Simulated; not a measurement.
# SrGa3Sn, PBE: a self-consistent calculation at fixed positions

Program: an electronic-structure code (development build), plane waves with its own PAW datasets. The cell is a crystal's, with a point defect. It was generated, and needn't be a real material.

## Input

Lengths are in Å, energies in eV and positions fractional. Keys for the starting density, mixing and convergence are left out.

```yaml
crystal:
  lattice:
    - [0.024316, 4.582981, 0.024037]
    - [4.564144, 0.024316, -0.026128]
    - [2.325748, 2.274652, -5.427318]
  atoms:
    - { symbol: Sr, position: [0.948882, 0.027284, 0.012568] }
    - { symbol: Ga, position: [0.77123, 0.259103, 0.476871] }
    - { symbol: Ga, position: [0.204153, 0.700369, 0.525889] }
    - { symbol: Ga, position: [0.391162, 0.313254, 0.231862] }
    - { symbol: Sn, position: [0.577765, 0.641138, 0.761186] }
kpoints:
  mp_grid: { grid: [4, 4, 4], shift: [0.5, 0.0, 0.0] }
magnetization:
  spin_polarized: false
scf:
  occupations: { method: fermi_dirac }
  lower_state_search: "off"
hamiltonian:
  pseudopotentials: { kind: paw }
  xc: pbe
basis:
  ecutwfc: 420
```

## Result

- Free energy: -20918.6268 eV per cell, -4183.7254 eV per atom (its zero depends on the PAW datasets)
- Energy extrapolated to zero smearing: -20918.5964 eV per cell
- Valence electrons: 63
- k-points at the start of the run: 32
- Spin: not polarised

Electrons near each atom are the smooth valence density's integral over a sphere (radii in Å: Sr 1.40, Ga 1.40, Sn 1.40). The spheres may overlap, only waves up to 11 Å⁻¹ are summed, and the values aren't ionic charges.

| Atom | Electrons |
|---|---|
| Sr 1 | 8.08 |
| Ga 2 | 12.00 |
| Ga 3 | 12.02 |
| Ga 4 | 12.09 |
| Sn 5 | 12.49 |

Long-wave Fourier components of the smooth valence density, as its integral over the cell times exp(-iG·r), in electrons:

| h k l | d, Å | Re | Im |
|---|---|---|---|
| 0 0 1 | 5.426 | -13.0 | -0.23 |
| 1 0 0 | 4.238 | -6.93 | 0.53 |
| 0 1 1 | 4.224 | -11.9 | -4.53 |
| 1 0 1 | 4.205 | -8.12 | 0.10 |
| 0 1 0 | 4.189 | -8.24 | -3.38 |
| 1 1 1 | 3.251 | 4.30 | 1.53 |
| 1 -1 0 | 3.216 | 1.74 | 2.21 |
| 1 0 -1 | 2.854 | 5.65 | 0.85 |
| 0 1 2 | 2.851 | 11.8 | 0.87 |
| 1 0 2 | 2.825 | 14.2 | 2.97 |
| 0 1 -1 | 2.819 | 23.3 | 1.41 |
| 1 1 2 | 2.790 | 25.1 | 3.26 |
| 1 1 0 | 2.788 | 18.9 | 4.77 |
| 1 -1 -1 | 2.786 | 29.0 | 1.87 |

This state isn't known to be the ground state.
